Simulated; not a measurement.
# Pt3BNd, r2SCAN +U with spin-orbit coupling: a self-consistent calculation at fixed positions

Program: an electronic-structure code (development build), plane waves with its own PAW datasets. The cell is strained, with displaced atoms. It was generated, and needn't be a real material.

## Input

Lengths are in Å, energies in eV and positions fractional. Keys for the starting density, mixing and convergence are left out.

```yaml
crystal:
  lattice:
    - [3.973787, 0.000125, 0.012784]
    - [0.000125, 4.043151, -0.003933]
    - [0.016176, -0.004976, 5.028533]
  atoms:
    - { symbol: Pt, position: [0.485154, 0.517255, 0.096889] }
    - { symbol: B, position: [0.480472, 0.490434, 0.655577] }
    - { symbol: Pt, position: [0.966764, 0.537011, 0.501779] }
    - { symbol: Pt, position: [0.444624, 0.00689, 0.511617] }
    - { symbol: Nd, position: [0.986592, 0.050181, 0.012791], spin: 3, spin_axis: [0.00322, -0.00099, 0.99999] }
kpoints:
  mp_grid: { grid: [5, 5, 4], shift: [0.0, 0.5, 0.5] }
magnetization:
  noncollinear: true
  spin_orbit: true
scf:
  occupations: { method: fermi_dirac }
hamiltonian:
  pseudopotentials: { kind: paw_fr }
  xc: r2scan
  hubbard:
    projectors: all-electron-ortho-atomic
    sites: [{ species: Nd, l: f, u: 8.14, j: 0.7 }]
basis:
  ecutwfc: 500
```

## Result

- Free energy: -45026.3402 eV per cell, -9005.2680 eV per atom (its zero depends on the PAW datasets)
- Energy extrapolated to zero smearing: -45026.3283 eV per cell
- Valence electrons: 71
- k-points at the start of the run: 100
- Spin: spinor wavefunctions
- Total spin moment of the cell: about (0.0, 0.0, 3.0) μB

Electrons near each atom are the smooth valence density's integral over a sphere (radii in Å: Pt 1.40, B 1.15, Nd 1.40). The spheres may overlap, only waves up to 11 Å⁻¹ are summed, and the values aren't ionic charges. The spin moments are the program's own, under a smooth weight round each atom that overlaps its neighbours', so an atom can show some of a neighbour's spin and they needn't add up to the total.

| Atom | Electrons | Spin moment (x, y, z), μB |
|---|---|---|
| Pt 1 | 17.25 | 0.00, 0.00, -0.01 |
| B 2 | 3.18 | 0.00, 0.00, -0.01 |
| Pt 3 | 17.25 | 0.00, 0.00, -0.01 |
| Pt 4 | 17.23 | 0.00, 0.00, -0.01 |
| Nd 5 | 11.55 | 0.01, 0.00, 2.81 |

Eigenvalues of the Hubbard occupation matrices (spin and orbital together):

- Nd 5 4f: 0.00 0.00 0.00 0.01 0.01 0.01 0.01 0.01 0.01 0.01 0.01 1.00 1.00 1.00

Long-wave Fourier components of the smooth valence density, as its integral over the cell times exp(-iG·r), in electrons:

| h k l | d, Å | Re | Im |
|---|---|---|---|
| 0 0 1 | 5.028 | -8.51 | -6.20 |
| 0 1 0 | 4.043 | -6.61 | 1.10 |
| 1 0 0 | 3.974 | -6.04 | -2.54 |
| 0 1 -1 | 3.154 | -2.92 | -8.58 |
| 0 1 1 | 3.148 | -1.74 | 2.19 |
| 1 0 1 | 3.127 | -2.38 | 5.27 |
| 1 0 -1 | 3.108 | -2.10 | -2.70 |
| 1 1 0 | 2.834 | -2.75 | -4.16 |
| 1 -1 0 | 2.834 | -1.96 | -3.89 |
| 0 0 2 | 2.514 | 25.6 | -11.7 |
| 1 -1 1 | 2.475 | 28.5 | 5.23 |
| 1 1 1 | 2.472 | 28.5 | -4.22 |
| 1 1 -1 | 2.466 | 28.6 | 6.43 |
| 1 -1 -1 | 2.463 | 25.5 | 15.5 |

This state isn't known to be the ground state. An open f shell has many self-consistent states, and a run often ends in a higher one.
